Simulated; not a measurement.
# SnRb2I6, a composed functional: a self-consistent calculation at fixed positions

Program: an electronic-structure code (development build), plane waves with its own PAW datasets. The cell is strained, with displaced atoms. It was generated, and needn't be a real material.

## Input

Lengths are in Å, energies in eV and positions fractional. Keys for the starting density, mixing and convergence are left out.

```yaml
crystal:
  lattice:
    - [0.01748, 5.554475, 5.730536]
    - [5.710334, -0.00797, 5.755987]
    - [5.754668, 5.624259, -0.052304]
  atoms:
    - { symbol: Sn, position: [0.988254, 0.000386, 0.004997] }
    - { symbol: Rb, position: [0.254611, 0.241049, 0.253362] }
    - { symbol: Rb, position: [0.752647, 0.754397, 0.750082] }
    - { symbol: I, position: [0.749451, 0.252996, 0.245291] }
    - { symbol: I, position: [0.240709, 0.752895, 0.251383] }
    - { symbol: I, position: [0.246636, 0.76383, 0.74861] }
    - { symbol: I, position: [0.750147, 0.23624, 0.762566] }
    - { symbol: I, position: [0.236149, 0.246483, 0.753704] }
    - { symbol: I, position: [0.763715, 0.760257, 0.236844] }
kpoints:
  mp_grid: { grid: [3, 3, 3], shift: [0.0, 0.0, 0.5] }
magnetization:
  spin_polarized: false
scf:
  occupations: { method: fermi_dirac }
  lower_state_search: "off"
hamiltonian:
  pseudopotentials: { kind: paw }
  xc: { exchange: rpbe, correlation: none }
basis:
  ecutwfc: 420
```

## Result

- Free energy: -57079.4112 eV per cell, -6342.1568 eV per atom (its zero depends on the PAW datasets)
- Energy extrapolated to zero smearing: -57079.4066 eV per cell
- Valence electrons: 134
- k-points at the start of the run: 14
- Spin: not polarised

Electrons near each atom are the smooth valence density's integral over a sphere (radii in Å: Sn 1.40, Rb 1.40, I 1.40). The spheres may overlap, only waves up to 11 Å⁻¹ are summed, and the values aren't ionic charges.

| Atom | Electrons |
|---|---|
| Sn 1 | 12.27 |
| Rb 2 | 7.43 |
| Rb 3 | 7.43 |
| I 4 | 15.14 |
| I 5 | 15.14 |
| I 6 | 15.15 |
| I 7 | 15.17 |
| I 8 | 15.14 |
| I 9 | 15.17 |

Long-wave Fourier components of the smooth valence density, as the integral over the cell of the density times exp(-iG·r), in electrons:

| h k l | d, Å | Re | Im |
|---|---|---|---|
| 0 0 1 | 6.639 | 14.9 | -0.34 |
| 0 1 0 | 6.571 | 16.6 | -0.06 |
| 1 1 1 | 6.559 | 15.4 | 0.45 |
| 1 0 0 | 6.530 | 15.7 | 0.86 |
| 1 1 0 | 5.769 | 26.9 | 2.19 |
| 0 1 1 | 5.723 | 26.7 | 0.50 |
| 1 0 1 | 5.593 | 26.6 | 3.15 |
| 1 0 -1 | 4.072 | -4.03 | 3.63 |
| 1 2 1 | 4.054 | -3.93 | 3.81 |
| 0 1 -1 | 4.043 | -3.90 | -1.90 |
| 1 1 2 | 4.022 | -4.13 | 1.38 |
| 2 1 1 | 3.988 | -3.82 | -0.99 |
| 1 -1 0 | 3.978 | -4.06 | -0.61 |
| 1 1 -1 | 3.487 | 6.32 | 1.31 |

This state isn't known to be the ground state.
